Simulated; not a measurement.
# Nb4Ni2Se10, a composed functional: a self-consistent calculation at fixed positions

Program: an electronic-structure code (development build), plane waves with its own PAW datasets. The cell is a slab in vacuum. It was generated, and needn't be a real material.

## Input

Lengths are in Å, energies in eV and positions fractional. Keys for the starting density, mixing and convergence are left out.

```yaml
crystal:
  lattice:
    - [3.470538, 0.0, 0.0]
    - [-0.347139, 16.677934, 0.0]
    - [0.0, 0.0, 21.99841235]
  atoms:
    - { symbol: Nb, position: [0.769205, 0.770045, 0.61360848] }
    - { symbol: Nb, position: [0.74812, 0.525481, 0.53539626] }
    - { symbol: Nb, position: [0.247848, 0.085522, 0.42711562] }
    - { symbol: Nb, position: [0.193339, 0.330106, 0.48911409] }
    - { symbol: Ni, position: [0.206015, 0.654118, 0.57175618] }
    - { symbol: Ni, position: [0.698346, 0.207916, 0.45505776] }
    - { symbol: Se, position: [0.25462, 0.931944, 0.44962023] }
    - { symbol: Se, position: [0.256778, 0.43283, 0.5886957] }
    - { symbol: Se, position: [0.778099, 0.925492, 0.59262111] }
    - { symbol: Se, position: [0.750582, 0.420412, 0.4450577] }
    - { symbol: Se, position: [0.198148, 0.7796, 0.52881013] }
    - { symbol: Se, position: [0.218655, 0.594629, 0.4883947] }
    - { symbol: Se, position: [0.831421, 0.089791, 0.51449754] }
    - { symbol: Se, position: [0.746229, 0.26407, 0.56173763] }
    - { symbol: Se, position: [0.782111, 0.748912, 0.38639152] }
    - { symbol: Se, position: [0.172274, 0.249007, 0.38807903] }
kpoints:
  mp_grid: { grid: [5, 1, 1], shift: [0.0, 0.0, 0.0] }
magnetization:
  spin_polarized: false
scf:
  occupations: { method: fermi_dirac }
  lower_state_search: "off"
hamiltonian:
  pseudopotentials: { kind: paw }
  xc:
    exchange: { pbe: { weight: 1.0, kappa: 0.761, mu: 0.2065 } }
    correlation: pbe
efield:
  axis: 3
  dipole_correction: true
basis:
  ecutwfc: 420
```

## Result

- Free energy: -84457.5150 eV per cell, -5278.5947 eV per atom (its zero depends on the PAW datasets)
- Energy extrapolated to zero smearing: -84457.2443 eV per cell
- Valence electrons: 248
- k-points at the start of the run: 3
- Spin: not polarised

Electrons near each atom are the smooth valence density's integral over a sphere (radii in Å: Nb 1.40, Ni 1.38, Se 1.40). The spheres may overlap, only waves up to 11 Å⁻¹ are summed, and the values aren't ionic charges.

| Atom | Electrons |
|---|---|
| Nb 1 | 11.26 |
| Nb 2 | 11.62 |
| Nb 3 | 11.26 |
| Nb 4 | 11.48 |
| Ni 5 | 17.97 |
| Ni 6 | 17.94 |
| Se 7 | 14.72 |
| Se 8 | 15.08 |
| Se 9 | 14.74 |
| Se 10 | 15.22 |
| Se 11 | 15.09 |
| Se 12 | 15.66 |
| Se 13 | 15.04 |
| Se 14 | 15.02 |
| Se 15 | 14.51 |
| Se 16 | 15.09 |

Long-wave Fourier components of the smooth valence density, as its integral over the cell times exp(-iG·r), in electrons:

| h k l | d, Å | Re | Im |
|---|---|---|---|
| 0 0 1 | 21.998 | -222 | 2.75 |
| 0 1 0 | 16.678 | -9.61 | -5.62 |
| 0 1 1 | 13.290 | -9.56 | -1.12 |
| 0 1 -1 | 13.290 | 29.2 | 17.1 |
| 0 0 2 | 10.999 | 156 | -5.79 |
| 0 1 2 | 9.182 | 22.3 | 3.25 |
| 0 1 -2 | 9.182 | -42.5 | -29.7 |
| 0 2 0 | 8.339 | -31.9 | 1.79 |
| 0 2 1 | 7.798 | 17.0 | 11.7 |
| 0 2 -1 | 7.798 | 31.1 | -9.62 |
| 0 0 3 | 7.333 | -75.1 | 8.49 |
| 0 1 3 | 6.713 | -26.2 | -3.57 |
| 0 1 -3 | 6.713 | 45.6 | 37.7 |
| 0 2 2 | 6.645 | 4.52 | -22.3 |

This state isn't known to be the ground state.
